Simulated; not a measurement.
# HSiVDy, PBE +U: a self-consistent calculation at fixed positions

Program: an electronic-structure code (development build), plane waves with its own PAW datasets. The cell is a known structure type with other elements put in, at an estimated volume. It was generated, and needn't be a real material.

## Input

Lengths are in Å, energies in eV and positions fractional. Keys for the starting density, mixing and convergence are left out.

```yaml
crystal:
  lattice:
    - [4.02122659, 0.0, 0.0]
    - [-2.0106133, 3.48248858, 0.0]
    - [0.0, 0.0, 4.6814554]
  atoms:
    - { symbol: H, position: [0.6667, 0.3333, 0.925] }
    - { symbol: Si, position: [0.3333, 0.6667, 0.4337] }
    - { symbol: V, position: [0.6667, 0.3333, 0.5568], spin: 2.0 }
    - { symbol: Dy, position: [0.0, 0.0, 0.0], spin: 5.0 }
kpoints:
  mp_grid: { grid: [5, 5, 4], shift: [0.0, 0.0, 0.5] }
magnetization:
  spin_polarized: true
scf:
  occupations: { method: fermi_dirac }
hamiltonian:
  pseudopotentials: { kind: paw }
  xc: pbe
  hubbard:
    projectors: all-electron-ortho-atomic
    sites:
      - { species: Dy, l: f, u_eff: 6.82 }
      - { species: V, l: d, u_eff: 4.54 }
basis:
  ecutwfc: 420
```

## Result

- Free energy: -14166.2763 eV per cell, -3541.5691 eV per atom (its zero depends on the PAW datasets)
- Energy extrapolated to zero smearing: -14166.2616 eV per cell
- Valence electrons: 38
- k-points at the start of the run: 30
- Spin: collinear
- Total spin moment of the cell: about 8.0 μB

Electrons near each atom are the smooth valence density's integral over a sphere (radii in Å: H 0.66, Si 1.40, V 1.40, Dy 1.40). The spheres may overlap, only waves up to 11 Å⁻¹ are summed, and the values aren't ionic charges. The spin moments are the program's own, from other spheres that don't overlap.

| Atom | Electrons | Spin moment, μB |
|---|---|---|
| H 1 | 0.72 | 0.00 |
| Si 2 | 3.59 | -0.12 |
| V 3 | 12.40 | 1.77 |
| Dy 4 | 17.66 | 4.99 |

Long-wave Fourier components of the smooth valence density, as its integral over the cell times exp(-iG·r), in electrons:

| h k l | d, Å | Re | Im |
|---|---|---|---|
| 0 0 1 | 4.681 | 4.42 | 3.08 |
| 1 0 0 | 3.482 | 7.93 | 7.24 |
| 0 1 0 | 3.482 | 7.93 | -7.24 |
| 1 -1 0 | 3.482 | 7.94 | -7.22 |
| 1 0 1 | 2.794 | 12.6 | -6.61 |
| 1 0 -1 | 2.794 | 18.6 | -3.83 |
| 0 1 1 | 2.794 | 18.6 | 3.83 |
| 0 1 -1 | 2.794 | 12.6 | 6.61 |
| 1 -1 1 | 2.794 | 18.6 | 3.79 |
| 1 -1 -1 | 2.794 | 12.6 | 6.61 |
| 0 0 2 | 2.341 | 15.9 | -3.72 |
| 1 1 0 | 2.011 | 14.8 | 0.00 |
| 2 -1 0 | 2.011 | 14.8 | 0.01 |
| 1 -2 0 | 2.011 | 14.8 | 0.01 |

This state isn't known to be the ground state. An open f shell has many self-consistent states, and a run often ends in a higher one.
